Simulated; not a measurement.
# Dy2Cs2S5Zn2, r2SCAN: a self-consistent calculation at fixed positions

Program: an electronic-structure code (development build), plane waves with its own PAW datasets. The cell is a crystal's, with a point defect. It was generated, and needn't be a real material.

## Input

Lengths are in Å, energies in eV and positions fractional. Keys for the starting density, mixing and convergence are left out.

```yaml
crystal:
  lattice:
    - [3.932482, 0.003415, -0.004579]
    - [1.95972, -7.498477, 0.008005]
    - [0.012102, 0.014247, -10.384816]
  atoms:
    - { symbol: Dy, position: [0.028872, 0.993587, 0.978034] }
    - { symbol: Dy, position: [0.013016, 0.016755, 0.508693] }
    - { symbol: Cs, position: [0.731641, 0.534134, 0.753483] }
    - { symbol: Cs, position: [0.235535, 0.48192, 0.265949] }
    - { symbol: S, position: [0.390136, 0.232316, 0.942162] }
    - { symbol: S, position: [0.609787, 0.739119, 0.455088] }
    - { symbol: S, position: [0.650374, 0.73738, 0.057995] }
    - { symbol: S, position: [0.441056, 0.24185, 0.548184] }
    - { symbol: S, position: [0.963077, 0.105245, 0.249581] }
    - { symbol: Zn, position: [0.489256, 0.062729, 0.759128] }
    - { symbol: Zn, position: [0.610179, 0.912801, 0.259407] }
kpoints:
  mp_grid: { grid: [5, 3, 2], shift: [0.0, 0.5, 0.5] }
magnetization:
  spin_polarized: false
scf:
  occupations: { method: cold, width: 0.021 }
hamiltonian:
  pseudopotentials: { kind: paw }
  xc: r2scan
basis:
  ecutwfc: 500
```

## Result

- Free energy: -43794.5791 eV per cell, -3981.3254 eV per atom (its zero depends on the PAW datasets)
- Energy extrapolated to zero smearing: -43794.5759 eV per cell
- Valence electrons: 112
- k-points at the start of the run: 15
- Spin: not polarised

Electrons near each atom are the smooth valence density's integral over a sphere (radii in Å: Dy 1.40, Cs 1.40, S 1.32, Zn 1.40). The spheres may overlap, only waves up to 11 Å⁻¹ are summed, and the values aren't ionic charges.

| Atom | Electrons |
|---|---|
| Dy 1 | 17.77 |
| Dy 2 | 17.81 |
| Cs 3 | 6.69 |
| Cs 4 | 6.71 |
| S 5 | 5.41 |
| S 6 | 5.31 |
| S 7 | 5.31 |
| S 8 | 5.40 |
| S 9 | 5.40 |
| Zn 10 | 11.23 |
| Zn 11 | 11.28 |

Long-wave Fourier components of the smooth valence density, as its integral over the cell times exp(-iG·r), in electrons:

| h k l | d, Å | Re | Im |
|---|---|---|---|
| 0 0 1 | 10.385 | -1.06 | -1.92 |
| 0 1 0 | 7.500 | 45.8 | -2.17 |
| 0 1 -1 | 6.088 | -10.3 | 1.20 |
| 0 1 1 | 6.072 | 11.7 | 2.86 |
| 0 0 2 | 5.192 | 10.2 | 6.36 |
| 0 1 -2 | 4.275 | 18.7 | -3.75 |
| 0 1 2 | 4.264 | 19.6 | 3.43 |
| 1 0 0 | 3.805 | 4.14 | 4.14 |
| 1 1 0 | 3.802 | 3.18 | -1.48 |
| 0 2 0 | 3.750 | 34.0 | -6.74 |
| 1 0 1 | 3.577 | 3.13 | -5.76 |
| 1 1 1 | 3.572 | 0.60 | 0.46 |
| 1 0 -1 | 3.570 | -1.50 | 2.53 |
| 1 1 -1 | 3.569 | -3.41 | -0.33 |

This state isn't known to be the ground state.
